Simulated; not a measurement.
# O6C4K6, r2SCAN: a self-consistent calculation at fixed positions

Program: an electronic-structure code (development build), plane waves with its own PAW datasets. The cell is a known structure type with other elements put in, then strained and with its atoms displaced. It was generated, and needn't be a real material.

## Input

Lengths are in Å, energies in eV and positions fractional. Keys for the starting density, mixing and convergence are left out.

```yaml
crystal:
  lattice:
    - [3.77682, 2.068625, 5.573817]
    - [-3.440966, 2.051305, 5.352619]
    - [0.152927, -4.25126, 5.514689]
  atoms:
    - { symbol: O, position: [0.927562, 0.749597, 0.568264] }
    - { symbol: O, position: [0.585112, 0.920737, 0.742768] }
    - { symbol: O, position: [0.757476, 0.585832, 0.916767] }
    - { symbol: O, position: [0.059579, 0.245535, 0.436507] }
    - { symbol: O, position: [0.422282, 0.088289, 0.257546] }
    - { symbol: O, position: [0.250089, 0.416343, 0.080571] }
    - { symbol: C, position: [0.996472, 0.005746, 0.004531] }
    - { symbol: C, position: [0.497618, 0.504243, 0.499907] }
    - { symbol: K, position: [0.314686, 0.748287, 0.187463] }
    - { symbol: K, position: [0.176057, 0.327357, 0.750878] }
    - { symbol: K, position: [0.752019, 0.175202, 0.314102] }
    - { symbol: K, position: [0.671458, 0.245677, 0.830914] }
    - { symbol: K, position: [0.824021, 0.686477, 0.23419] }
    - { symbol: K, position: [0.244075, 0.816546, 0.680551] }
    - { symbol: C, position: [0.759367, 0.736215, 0.742263] }
    - { symbol: C, position: [0.233148, 0.250505, 0.26208] }
kpoints:
  mp_grid: { grid: [3, 3, 3], shift: [0.5, 0.0, 0.0] }
magnetization:
  spin_polarized: false
scf:
  occupations: { method: fermi_dirac }
  lower_state_search: "off"
hamiltonian:
  pseudopotentials: { kind: paw }
  xc: r2scan
basis:
  ecutwfc: 500
```

## Result

- Free energy: -13665.5058 eV per cell, -854.0941 eV per atom (its zero depends on the PAW datasets)
- Energy extrapolated to zero smearing: -13665.3601 eV per cell
- Valence electrons: 106
- k-points at the start of the run: 14
- Spin: not polarised

Electrons near each atom are the smooth valence density's integral over a sphere (radii in Å: O 0.95, C 1.06, K 1.40). The spheres may overlap, only waves up to 11 Å⁻¹ are summed, and the values aren't ionic charges.

| Atom | Electrons |
|---|---|
| O 1 | 6.04 |
| O 2 | 5.97 |
| O 3 | 6.14 |
| O 4 | 5.99 |
| O 5 | 5.99 |
| O 6 | 6.02 |
| C 7 | 3.30 |
| C 8 | 3.27 |
| K 9 | 7.93 |
| K 10 | 7.96 |
| K 11 | 7.97 |
| K 12 | 7.93 |
| K 13 | 7.96 |
| K 14 | 7.96 |
| C 15 | 6.54 |
| C 16 | 6.16 |

Long-wave Fourier components of the smooth valence density, as its integral over the cell times exp(-iG·r), in electrons:

| h k l | d, Å | Re | Im |
|---|---|---|---|
| 1 0 0 | 5.949 | 1.81 | 0.41 |
| 0 0 1 | 5.923 | -0.27 | -0.29 |
| 0 1 0 | 5.723 | 0.10 | 0.18 |
| 1 1 1 | 5.472 | -0.29 | -0.16 |
| 1 0 1 | 5.121 | -9.00 | 1.03 |
| 1 1 0 | 4.964 | -9.08 | 1.94 |
| 0 1 1 | 4.881 | -9.79 | -1.33 |
| 1 0 -1 | 3.642 | 0.08 | 0.95 |
| 0 1 -1 | 3.625 | 0.03 | 0.42 |
| 1 -1 0 | 3.604 | 0.16 | 0.39 |
| 2 1 1 | 3.507 | 18.9 | 0.07 |
| 1 1 2 | 3.467 | 19.1 | -0.15 |
| 1 2 1 | 3.338 | 21.3 | -0.10 |
| 1 -1 1 | 3.102 | 0.43 | -0.81 |

This state isn't known to be the ground state.
